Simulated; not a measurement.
# AlPd2Ca, PBE: a self-consistent calculation at fixed positions

Program: an electronic-structure code (development build), plane waves with its own PAW datasets. The system is an isolated atom, molecule or cluster in a periodic box.

## Input

Lengths are in Å, energies in eV and positions fractional. Keys for the starting density, mixing and convergence are left out.

```yaml
crystal:
  lattice:
    - [14.111372, 0.0, 0.0]
    - [0.0, 14.51764, 0.0]
    - [0.0, 0.0, 14.672778]
  atoms:
    - { symbol: Al, position: [0.431526487, 0.589685382, 0.405976277] }
    - { symbol: Pd, position: [0.479089746, 0.410314618, 0.43262045] }
    - { symbol: Ca, position: [0.422127636, 0.486059523, 0.594023723] }
    - { symbol: Pd, position: [0.577872364, 0.575582639, 0.516633586] }
kpoints:
  mp_grid: { grid: [1, 1, 1], shift: [0.0, 0.0, 0.0] }
magnetization:
  spin_polarized: false
scf:
  occupations: { method: fermi_dirac }
  lower_state_search: "off"
hamiltonian:
  pseudopotentials: { kind: paw }
  xc: pbe
basis:
  ecutwfc: 420
```

## Result

- Free energy: -16295.0120 eV per cell, -4073.7530 eV per atom (its zero depends on the PAW datasets)
- Energy extrapolated to zero smearing: -16294.9103 eV per cell
- Valence electrons: 49
- k-points at the start of the run: 1
- Spin: not polarised

Electrons near each atom are the smooth valence density's integral over a sphere (radii in Å: Al 1.40, Pd 1.40, Ca 1.40). The spheres may overlap, only waves up to 11 Å⁻¹ are summed, and the values aren't ionic charges.

| Atom | Electrons |
|---|---|
| Al 1 | 1.73 |
| Pd 2 | 17.06 |
| Ca 3 | 8.44 |
| Pd 4 | 17.07 |

Long-wave Fourier components of the smooth valence density, as its integral over the cell times exp(-iG·r), in electrons:

| h k l | d, Å | Re | Im |
|---|---|---|---|
| 0 0 1 | 14.673 | -44.1 | -1.91 |
| 0 1 0 | 14.518 | -42.5 | -0.66 |
| 1 0 0 | 14.111 | -44.1 | 0.51 |
| 0 1 1 | 10.320 | 34.8 | 0.82 |
| 0 1 -1 | 10.320 | 41.6 | -0.65 |
| 1 0 1 | 10.171 | 39.5 | 0.75 |
| 1 0 -1 | 10.171 | 39.9 | -3.97 |
| 1 1 0 | 10.119 | 33.5 | 1.32 |
| 1 -1 0 | 10.119 | 42.9 | -1.84 |
| 1 1 1 | 8.330 | -26.6 | -1.34 |
| 1 1 -1 | 8.330 | -33.1 | 1.91 |
| 1 -1 1 | 8.330 | -42.4 | 1.39 |
| 1 -1 -1 | 8.330 | -35.4 | 3.05 |
| 0 0 2 | 7.336 | 31.8 | 3.27 |

This state isn't known to be the ground state.
